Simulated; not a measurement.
# Ag2O4Cu2, r2SCAN +U: a self-consistent calculation at fixed positions

Program: an electronic-structure code (development build), plane waves with its own PAW datasets. The cell matches entry 3000420 of the Crystallography Open Database, at 1.046 times its volume per atom.

## Input

Lengths are in Å, energies in eV and positions fractional. Keys for the starting density, mixing and convergence are left out.

```yaml
crystal:
  lattice:
    - [3.08473181, 1.78096546, 12.57942486]
    - [-1.5423659, 0.89048273, 6.28971243]
    - [0.0, -1.78097561, 6.28971243]
  atoms:
    - { symbol: Ag, position: [0.0, 0.0, 0.0] }
    - { symbol: Ag, position: [0.5, 0.0, 0.0] }
    - { symbol: O, position: [0.0556, 0.1112, 0.1112] }
    - { symbol: O, position: [0.5556, 0.1112, 0.1112] }
    - { symbol: O, position: [0.4444, 0.8888, 0.8888] }
    - { symbol: O, position: [0.9444, 0.8888, 0.8888] }
    - { symbol: Cu, position: [0.25, 0.5, 0.5] }
    - { symbol: Cu, position: [0.75, 0.5, 0.5] }
kpoints:
  mp_grid: { grid: [4, 7, 7], shift: [0.5, 0.5, 0.5] }
magnetization:
  spin_polarized: true
scf:
  occupations: { method: fermi_dirac }
hamiltonian:
  pseudopotentials: { kind: paw }
  xc: r2scan
  hubbard:
    projectors: all-electron-ortho-atomic
    sites: [{ species: Cu, l: d, u_eff: 2.65 }]
basis:
  ecutwfc: 500
```

## Result

- Free energy: -30736.5011 eV per cell, -3842.0626 eV per atom (its zero depends on the PAW datasets)
- Energy extrapolated to zero smearing: -30736.4827 eV per cell
- Valence electrons: 100
- k-points at the start of the run: 56
- Spin: collinear
- Total spin moment of the cell: about 3.9 μB

Electrons near each atom are the smooth valence density's integral over a sphere (radii in Å: Ag 1.40, O 0.95, Cu 1.40). The spheres may overlap, only waves up to 11 Å⁻¹ are summed, and the values aren't ionic charges. The spin moments are the program's own, from other spheres that don't overlap.

| Atom | Electrons | Spin moment, μB |
|---|---|---|
| Ag 1 | 18.08 | 0.06 |
| Ag 2 | 18.08 | 0.06 |
| O 3 | 5.61 | 0.47 |
| O 4 | 5.61 | 0.47 |
| O 5 | 5.61 | 0.47 |
| O 6 | 5.61 | 0.47 |
| Cu 7 | 18.78 | 0.91 |
| Cu 8 | 18.78 | 0.91 |

Long-wave Fourier components of the smooth valence density, as the integral over the cell of the density times exp(-iG·r), in electrons:

| h k l | d, Å | Re | Im |
|---|---|---|---|
| 2 1 1 | 6.290 | -12.4 | 0.00 |
| 4 2 2 | 3.145 | 46.3 | 0.00 |
| 0 1 0 | 2.645 | 8.10 | 0.00 |
| 0 0 1 | 2.645 | 8.10 | 0.00 |
| 2 0 0 | 2.645 | 8.10 | 0.00 |
| 2 1 0 | 2.570 | 51.6 | 0.00 |
| 2 0 1 | 2.570 | 51.6 | 0.00 |
| 0 1 1 | 2.570 | 51.6 | 0.00 |
| 2 2 1 | 2.325 | 31.9 | 0.00 |
| 2 1 2 | 2.325 | 31.9 | 0.00 |
| 4 1 1 | 2.325 | 31.9 | 0.00 |
| 4 2 1 | 2.180 | -17.8 | 0.00 |
| 4 1 2 | 2.180 | -17.8 | 0.00 |
| 2 2 2 | 2.180 | -17.8 | 0.00 |

This state isn't known to be the ground state.
